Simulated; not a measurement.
# O4I2Bi2K2, PBE: a self-consistent calculation at fixed positions

Program: an electronic-structure code (development build), plane waves with its own PAW datasets. The cell is a known structure type with other elements put in, at an estimated volume. It was generated, and needn't be a real material.

## Input

Lengths are in Å, energies in eV and positions fractional. Keys for the starting density, mixing and convergence are left out.

```yaml
crystal:
  lattice:
    - [6.074606, 0.0, 0.0]
    - [3.037303, -7.040646, 0.0]
    - [0.0, 0.0, -5.845648]
  atoms:
    - { symbol: O, position: [0.251, 0.0, 0.0] }
    - { symbol: O, position: [0.749, 0.0, 0.5] }
    - { symbol: O, position: [0.749, 0.0, 0.0] }
    - { symbol: O, position: [0.251, 0.0, 0.5] }
    - { symbol: I, position: [0.748, 0.504, 0.75] }
    - { symbol: I, position: [0.252, 0.496, 0.25] }
    - { symbol: Bi, position: [0.0689, 0.8622, 0.75] }
    - { symbol: Bi, position: [0.9311, 0.1378, 0.25] }
    - { symbol: K, position: [0.3971, 0.2058, 0.75] }
    - { symbol: K, position: [0.6029, 0.7942, 0.25] }
kpoints:
  mp_grid: { grid: [3, 3, 3], shift: [0.0, 0.0, 0.5] }
magnetization:
  spin_polarized: false
scf:
  occupations: { method: cold, width: 0.1531 }
  lower_state_search: "off"
hamiltonian:
  pseudopotentials: { kind: paw }
  xc: pbe
basis:
  ecutwfc: 420
```

## Result

- Free energy: -45163.1147 eV per cell, -4516.3115 eV per atom (its zero depends on the PAW datasets)
- Energy extrapolated to zero smearing: -45163.1131 eV per cell
- Valence electrons: 106
- k-points at the start of the run: 8
- Spin: not polarised

Electrons near each atom are the smooth valence density's integral over a sphere (radii in Å: O 0.95, I 1.40, Bi 1.40, K 1.40). The spheres may overlap, only waves up to 11 Å⁻¹ are summed, and the values aren't ionic charges.

| Atom | Electrons |
|---|---|
| O 1 | 5.50 |
| O 2 | 5.50 |
| O 3 | 5.50 |
| O 4 | 5.50 |
| I 5 | 15.04 |
| I 6 | 15.04 |
| Bi 7 | 12.60 |
| Bi 8 | 12.60 |
| K 9 | 7.91 |
| K 10 | 7.91 |

Long-wave Fourier components of the smooth valence density, as its integral over the cell times exp(-iG·r), in electrons:

| h k l | d, Å | Re | Im |
|---|---|---|---|
| 0 1 0 | 7.041 | 13.7 | 0.00 |
| 1 0 0 | 5.578 | 9.31 | 0.00 |
| 1 1 0 | 5.578 | 9.31 | 0.00 |
| 0 1 1 | 4.497 | -4.05 | 0.00 |
| 0 1 -1 | 4.497 | 4.05 | 0.00 |
| 1 0 1 | 4.035 | -8.99 | 0.00 |
| 1 0 -1 | 4.035 | 8.99 | 0.00 |
| 1 1 1 | 4.035 | 8.99 | 0.00 |
| 1 1 -1 | 4.035 | -8.99 | 0.00 |
| 1 2 0 | 3.714 | 10.1 | 0.00 |
| 1 -1 0 | 3.714 | 10.1 | 0.00 |
| 0 2 0 | 3.520 | 29.7 | 0.00 |
| 1 2 1 | 3.135 | -46.6 | 0.00 |
| 1 2 -1 | 3.135 | 46.6 | 0.00 |

This state isn't known to be the ground state.
